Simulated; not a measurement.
# BaMoP2O8, a composed functional: a self-consistent calculation at fixed positions

Program: an electronic-structure code (development build), plane waves with its own PAW datasets. The cell is a slab in vacuum. It was generated, and needn't be a real material.

## Input

Lengths are in Å, energies in eV and positions fractional. Keys for the starting density, mixing and convergence are left out.

```yaml
crystal:
  lattice:
    - [5.046551, 0.0, 0.0]
    - [2.291669, -4.480799, 0.0]
    - [0.0, 0.0, 19.461254]
  atoms:
    - { symbol: Ba, position: [0.080533, 0.119447, 0.371707] }
    - { symbol: Mo, position: [0.028547, 0.072038, 0.177384], spin: 2.0 }
    - { symbol: P, position: [0.69444, 0.718158, 0.262159] }
    - { symbol: P, position: [0.396389, 0.417281, 0.09361] }
    - { symbol: O, position: [0.820833, 0.366947, 0.250359] }
    - { symbol: O, position: [0.736254, 0.272605, 0.103082] }
    - { symbol: O, position: [0.260948, 0.74876, 0.098712] }
    - { symbol: O, position: [0.348358, 0.831769, 0.247444] }
    - { symbol: O, position: [0.840577, 0.817804, 0.202002] }
    - { symbol: O, position: [0.254588, 0.290013, 0.150312] }
    - { symbol: O, position: [0.752524, 0.802148, 0.328952] }
    - { symbol: O, position: [0.324522, 0.319316, 0.021415] }
kpoints:
  mp_grid: { grid: [4, 4, 1], shift: [0.5, 0.0, 0.0] }
magnetization:
  spin_polarized: true
scf:
  occupations: { method: fermi_dirac }
hamiltonian:
  pseudopotentials: { kind: paw }
  xc: { exchange: { slater: 0.17, b88: 0.83 }, correlation: lyp }
basis:
  ecutwfc: 420
```

## Result

- Free energy: -16896.3169 eV per cell, -1408.0264 eV per atom (its zero depends on the PAW datasets)
- Energy extrapolated to zero smearing: -16896.2264 eV per cell
- Valence electrons: 82
- k-points at the start of the run: 8
- Spin: collinear
- Total spin moment of the cell: about 1.2 μB

Electrons near each atom are the smooth valence density's integral over a sphere (radii in Å: Ba 1.40, Mo 1.40, P 1.39, O 0.95). The spheres may overlap, only waves up to 11 Å⁻¹ are summed, and the values aren't ionic charges. The spin moments are the program's own, from other spheres that don't overlap.

| Atom | Electrons | Spin moment, μB |
|---|---|---|
| Ba 1 | 7.27 | 0.00 |
| Mo 2 | 12.99 | 0.82 |
| P 3 | 9.52 | 0.01 |
| P 4 | 9.41 | 0.01 |
| O 5 | 5.91 | 0.02 |
| O 6 | 5.88 | 0.00 |
| O 7 | 5.89 | -0.01 |
| O 8 | 5.88 | 0.01 |
| O 9 | 5.89 | 0.01 |
| O 10 | 5.85 | 0.00 |
| O 11 | 5.96 | 0.00 |
| O 12 | 5.65 | -0.18 |

Long-wave Fourier components of the smooth valence density, as its integral over the cell times exp(-iG·r), in electrons:

| h k l | d, Å | Re | Im |
|---|---|---|---|
| 0 0 1 | 19.461 | 21.4 | -62.2 |
| 0 0 2 | 9.731 | -23.3 | -21.8 |
| 0 0 3 | 6.487 | -8.54 | -1.79 |
| 0 0 4 | 4.865 | -5.93 | 1.29 |
| 1 0 0 | 4.493 | 10.6 | -3.44 |
| 0 1 0 | 4.481 | 8.93 | -6.23 |
| 1 0 1 | 4.378 | -0.41 | -21.0 |
| 1 0 -1 | 4.378 | -5.75 | 1.62 |
| 0 1 1 | 4.367 | -4.32 | -19.1 |
| 0 1 -1 | 4.367 | -4.57 | 0.85 |
| 1 1 0 | 4.299 | 6.94 | -8.44 |
| 1 1 1 | 4.198 | -4.31 | 2.45 |
| 1 1 -1 | 4.198 | 18.4 | 13.3 |
| 1 0 2 | 4.079 | -18.7 | -12.8 |

This state isn't known to be the ground state.
